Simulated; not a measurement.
# PbO6Li8, r2SCAN: a self-consistent calculation at fixed positions

Program: an electronic-structure code (development build), plane waves with its own PAW datasets. The cell is a slab in vacuum. It was generated, and needn't be a real material.

## Input

Lengths are in Å, energies in eV and positions fractional. Keys for the starting density, mixing and convergence are left out.

```yaml
crystal:
  lattice:
    - [5.568216, 0.0, 0.0]
    - [-2.78404, 5.433256, 0.0]
    - [0.0, 0.0, 21.05682471]
  atoms:
    - { symbol: Pb, position: [0.294895, 0.779128, 0.56989809] }
    - { symbol: O, position: [0.84273, 0.189896, 0.4399461] }
    - { symbol: O, position: [0.7332, 0.003909, 0.59063856] }
    - { symbol: O, position: [0.310006, 0.115823, 0.52319981] }
    - { symbol: O, position: [0.397243, 0.634098, 0.48886077] }
    - { symbol: O, position: [0.871701, 0.554094, 0.55265959] }
    - { symbol: O, position: [0.93475, 0.725144, 0.40654167] }
    - { symbol: Li, position: [0.413467, 0.007876, 0.43386767] }
    - { symbol: Li, position: [0.826667, 0.829545, 0.49478911] }
    - { symbol: Li, position: [0.21093, 0.275883, 0.46000285] }
    - { symbol: Li, position: [0.708128, 0.203696, 0.51886631] }
    - { symbol: Li, position: [0.121437, 0.120865, 0.5963304] }
    - { symbol: Li, position: [0.02294, 0.553328, 0.46608658] }
    - { symbol: Li, position: [0.524975, 0.618727, 0.4036696] }
    - { symbol: Li, position: [0.499, 0.454572, 0.54880439] }
kpoints:
  mp_grid: { grid: [4, 4, 1], shift: [0.0, 0.5, 0.0] }
magnetization:
  spin_polarized: false
scf:
  occupations: { method: gaussian, width: 0.04 }
  lower_state_search: "off"
hamiltonian:
  pseudopotentials: { kind: paw }
  xc: r2scan
efield:
  axis: 3
  dipole_correction: true
  amplitude: 0.175
basis:
  ecutwfc: 500
```

## Result

- Free energy: -16976.6200 eV per cell, -1131.7747 eV per atom (its zero depends on the PAW datasets)
- Energy extrapolated to zero smearing: -16976.6136 eV per cell
- Valence electrons: 74
- k-points at the start of the run: 8
- Spin: not polarised

Electrons near each atom are the smooth valence density's integral over a sphere (radii in Å: Pb 1.40, O 0.95, Li 1.40). The spheres may overlap, only waves up to 11 Å⁻¹ are summed, and the values aren't ionic charges.

| Atom | Electrons |
|---|---|
| Pb 1 | 12.16 |
| O 2 | 5.56 |
| O 3 | 5.54 |
| O 4 | 5.72 |
| O 5 | 5.74 |
| O 6 | 5.63 |
| O 7 | 5.48 |
| Li 8 | 2.69 |
| Li 9 | 2.97 |
| Li 10 | 3.56 |
| Li 11 | 3.89 |
| Li 12 | 3.18 |
| Li 13 | 3.94 |
| Li 14 | 2.83 |
| Li 15 | 3.73 |

Long-wave Fourier components of the smooth valence density, as its integral over the cell times exp(-iG·r), in electrons:

| h k l | d, Å | Re | Im |
|---|---|---|---|
| 0 0 1 | 21.057 | -67.6 | 4.47 |
| 0 0 2 | 10.528 | 50.5 | -7.88 |
| 0 0 3 | 7.019 | -28.1 | 9.52 |
| 0 1 0 | 5.433 | 3.37 | 11.0 |
| 0 0 4 | 5.264 | 6.76 | -9.25 |
| 0 1 1 | 5.261 | -3.67 | -5.59 |
| 0 1 -1 | 5.261 | -1.19 | -12.9 |
| 1 0 0 | 4.955 | 0.98 | -2.25 |
| 1 -1 0 | 4.955 | -8.98 | 0.90 |
| 0 1 2 | 4.828 | 2.77 | -0.90 |
| 0 1 -2 | 4.828 | -2.75 | 10.5 |
| 1 0 1 | 4.824 | 2.92 | -0.24 |
| 1 0 -1 | 4.824 | -3.51 | 5.75 |
| 1 -1 1 | 4.824 | 6.74 | -4.46 |

This state isn't known to be the ground state.
